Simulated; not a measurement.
# Tl2F5ONaMo, RPBE: a self-consistent calculation at fixed positions

Program: an electronic-structure code (development build), plane waves with its own PAW datasets. The cell is a crystal's, with a point defect. It was generated, and needn't be a real material.

## Input

Lengths are in Å, energies in eV and positions fractional. Keys for the starting density, mixing and convergence are left out.

```yaml
crystal:
  lattice:
    - [0.005889, 4.305399, 4.307568]
    - [4.27085, 0.071134, 4.242323]
    - [4.33367, 4.302975, 0.008314]
  atoms:
    - { symbol: Tl, position: [0.245363, 0.251626, 0.253292] }
    - { symbol: Tl, position: [0.751828, 0.7412, 0.745411] }
    - { symbol: F, position: [0.75772, 0.240294, 0.234223] }
    - { symbol: F, position: [0.216408, 0.773173, 0.237715] }
    - { symbol: F, position: [0.229012, 0.765354, 0.761062] }
    - { symbol: O, position: [0.763401, 0.242295, 0.75289] }
    - { symbol: F, position: [0.233446, 0.242342, 0.768429] }
    - { symbol: F, position: [0.758272, 0.762023, 0.230096] }
    - { symbol: Na, position: [0.501795, 0.500675, 0.50109] }
    - { symbol: Mo, position: [0.993963, 0.988846, 0.00842] }
kpoints:
  mp_grid: { grid: [4, 4, 4], shift: [0.5, 0.0, 0.5] }
magnetization:
  spin_polarized: false
scf:
  occupations: { method: methfessel_paxton, width: 0.0131 }
  lower_state_search: "off"
hamiltonian:
  pseudopotentials: { kind: paw }
  xc: rpbe
total_charge: 2
basis:
  ecutwfc: 420
```

## Result

- Free energy: -34009.4005 eV per cell, -3400.9401 eV per atom (its zero depends on the PAW datasets)
- Energy extrapolated to zero smearing: -34009.4005 eV per cell
- Valence electrons: 88
- k-points at the start of the run: 32
- Spin: not polarised

Electrons near each atom are the smooth valence density's integral over a sphere (radii in Å: Tl 1.40, F 0.96, O 0.95, Na 1.40, Mo 1.40). The spheres may overlap, only waves up to 11 Å⁻¹ are summed, and the values aren't ionic charges.

| Atom | Electrons |
|---|---|
| Tl 1 | 11.03 |
| Tl 2 | 11.03 |
| F 3 | 6.63 |
| F 4 | 6.67 |
| F 5 | 6.63 |
| O 6 | 5.38 |
| F 7 | 6.62 |
| F 8 | 6.65 |
| Na 9 | 8.44 |
| Mo 10 | 12.49 |

Long-wave Fourier components of the smooth valence density, as its integral over the cell times exp(-iG·r), in electrons:

| h k l | d, Å | Re | Im |
|---|---|---|---|
| 1 1 1 | 4.974 | 5.82 | -0.11 |
| 1 0 0 | 4.965 | 7.05 | -0.28 |
| 0 0 1 | 4.961 | 5.41 | -1.36 |
| 0 1 0 | 4.865 | 4.95 | 1.53 |
| 0 1 1 | 4.299 | 10.4 | -0.75 |
| 1 1 0 | 4.270 | 10.3 | 0.72 |
| 1 0 1 | 4.268 | 12.4 | -0.62 |
| 1 1 2 | 3.053 | 18.6 | -0.79 |
| 1 0 -1 | 3.050 | 16.6 | 0.64 |
| 2 1 1 | 3.045 | 18.7 | 0.27 |
| 1 2 1 | 3.009 | 16.1 | 1.24 |
| 1 -1 0 | 3.004 | 18.6 | -1.94 |
| 0 1 -1 | 2.993 | 18.3 | 1.87 |
| 0 1 2 | 2.606 | 0.39 | -1.16 |

This state isn't known to be the ground state.
